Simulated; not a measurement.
# B2Pt6Na2, a composed functional: a self-consistent calculation at fixed positions

Program: an electronic-structure code (development build), plane waves with its own PAW datasets. The cell is strained, with displaced atoms. It was generated, and needn't be a real material.

## Input

Lengths are in Å, energies in eV and positions fractional. Keys for the starting density, mixing and convergence are left out.

```yaml
crystal:
  lattice:
    - [2.701462, 4.802383, -0.024789]
    - [-2.730617, 4.819215, -0.01726]
    - [-0.007471, -0.024089, 5.707022]
  atoms:
    - { symbol: B, position: [0.323829, 0.33763, 0.49404] }
    - { symbol: B, position: [0.65535, 0.673274, 0.499213] }
    - { symbol: Pt, position: [0.513187, 0.484948, 0.242409] }
    - { symbol: Pt, position: [0.496064, 0.006697, 0.236617] }
    - { symbol: Pt, position: [0.99922, 0.490726, 0.243712] }
    - { symbol: Pt, position: [0.005926, 0.493747, 0.756016] }
    - { symbol: Pt, position: [0.489334, 0.014639, 0.751069] }
    - { symbol: Pt, position: [0.50156, 0.499377, 0.75986] }
    - { symbol: Na, position: [0.993704, 0.005785, 0.997619] }
    - { symbol: Na, position: [0.011138, 0.992949, 0.499167] }
kpoints:
  mp_grid: { grid: [4, 4, 3], shift: [0.5, 0.5, 0.0] }
magnetization:
  spin_polarized: false
scf:
  occupations: { method: fermi_dirac }
  lower_state_search: "off"
hamiltonian:
  pseudopotentials: { kind: paw }
  xc: { exchange: r2scan, correlation: pbesol }
basis:
  ecutwfc: 500
```

## Result

- Free energy: -78601.8364 eV per cell, -7860.1836 eV per atom (its zero depends on the PAW datasets)
- Energy extrapolated to zero smearing: -78601.7727 eV per cell
- Valence electrons: 132
- k-points at the start of the run: 24
- Spin: not polarised

Electrons near each atom are the smooth valence density's integral over a sphere (radii in Å: B 1.15, Pt 1.40, Na 1.40). The spheres may overlap, only waves up to 11 Å⁻¹ are summed, and the values aren't ionic charges.

| Atom | Electrons |
|---|---|
| B 1 | 3.36 |
| B 2 | 3.20 |
| Pt 3 | 17.20 |
| Pt 4 | 17.20 |
| Pt 5 | 17.24 |
| Pt 6 | 17.21 |
| Pt 7 | 17.23 |
| Pt 8 | 17.16 |
| Na 9 | 8.42 |
| Na 10 | 8.38 |

Long-wave Fourier components of the smooth valence density, as its integral over the cell times exp(-iG·r), in electrons:

| h k l | d, Å | Re | Im |
|---|---|---|---|
| 0 0 1 | 5.707 | -0.42 | 0.02 |
| 1 1 0 | 4.811 | -15.9 | -0.49 |
| 0 1 0 | 4.743 | -15.7 | -4.67 |
| 1 0 0 | 4.718 | -15.7 | -0.84 |
| 1 1 -1 | 3.694 | 1.67 | 0.22 |
| 1 1 1 | 3.663 | 0.45 | 0.28 |
| 0 1 -1 | 3.651 | 1.34 | -0.83 |
| 1 0 -1 | 3.648 | -1.70 | 0.86 |
| 0 1 1 | 3.644 | -0.27 | -0.74 |
| 1 0 1 | 3.624 | 2.17 | 0.95 |
| 0 0 2 | 2.853 | -46.3 | -0.96 |
| 1 2 0 | 2.769 | -5.14 | 2.26 |
| 2 1 0 | 2.754 | -5.14 | 0.95 |
| 1 -1 0 | 2.716 | -4.99 | -2.80 |

This state isn't known to be the ground state.
